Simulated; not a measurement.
# N8, a composed functional: a self-consistent calculation at fixed positions

Program: an electronic-structure code (development build), plane waves with its own PAW datasets. The cell is strained, with displaced atoms. It was generated, and needn't be a real material.

## Input

Lengths are in Å, energies in eV and positions fractional. Keys for the starting density, mixing and convergence are left out.

```yaml
crystal:
  lattice:
    - [5.74306303, 0.04268456, 0.02968954]
    - [0.04268456, 5.54325567, -0.06365188]
    - [0.02968954, -0.06365188, 5.72727348]
  atoms:
    - { symbol: "N", position: [0.05111078, 0.05774177, 0.06056905] }
    - { symbol: "N", position: [0.43864614, 0.94695329, 0.56403969] }
    - { symbol: "N", position: [0.5578309, 0.45058555, 0.94338039] }
    - { symbol: "N", position: [0.94718523, 0.55538033, 0.45362763] }
    - { symbol: "N", position: [0.95330206, 0.94344088, 0.94381755] }
    - { symbol: "N", position: [0.55768661, 0.06020452, 0.44521897] }
    - { symbol: "N", position: [0.44681296, 0.54303892, 0.04872027] }
    - { symbol: "N", position: [0.0573832, 0.44601046, 0.56717158] }
kpoints:
  mp_grid: { grid: [2, 2, 2], shift: [0, 0, 0] }
magnetization:
  spin_polarized: false
scf:
  occupations: { method: fermi_dirac }
hamiltonian:
  pseudopotentials: { kind: paw }
  xc: { exchange: pbe, correlation: pbe, exx: { coeff: 0.411 } }
basis:
  ecutwfc: 420
```

## Result

The hybrid ran on the mesh above. Its free energy and density were then corrected to a 3×3×3 mesh, by adding the change that a PBE run showed between the two meshes.

- Free energy: -3069.8171 eV per cell, -383.7271 eV per atom (its zero depends on the PAW datasets)
- Valence electrons: 40
- k-points at the start of the run: 8
- Spin: not polarised

Electrons near each atom are the smooth valence density's integral over a sphere (radii in Å: N 1.02). The spheres may overlap, only waves up to 11 Å⁻¹ are summed, and the values aren't ionic charges.

| Atom | Electrons |
|---|---|
| N 1 | 5.62 |
| N 2 | 5.31 |
| N 3 | 5.94 |
| N 4 | 5.54 |
| N 5 | 5.62 |
| N 6 | 5.31 |
| N 7 | 5.94 |
| N 8 | 5.54 |

Long-wave Fourier components of the smooth valence density, as its integral over the cell times exp(-iG·r), in electrons:

| h k l | d, Å | Re | Im |
|---|---|---|---|
| 1 0 0 | 5.742 | 0.22 | -0.21 |
| 0 0 1 | 5.726 | 0.15 | 0.87 |
| 0 1 0 | 5.542 | -0.28 | -0.34 |
| 1 0 1 | 4.076 | 0.08 | 0.08 |
| 1 0 -1 | 4.033 | -0.35 | 0.06 |
| 0 1 -1 | 4.028 | 0.10 | 0.43 |
| 1 1 0 | 4.019 | 0.38 | 0.14 |
| 1 -1 0 | 3.958 | 0.30 | -0.49 |
| 0 1 1 | 3.938 | -0.51 | -0.52 |
| 1 1 -1 | 3.303 | 22.7 | 0.21 |
| 1 -1 1 | 3.292 | 23.1 | -0.44 |
| 1 1 1 | 3.275 | 23.0 | -0.70 |
| 1 -1 -1 | 3.220 | 22.7 | 0.56 |
| 2 0 0 | 2.871 | 19.0 | -0.31 |

This state isn't known to be the ground state.
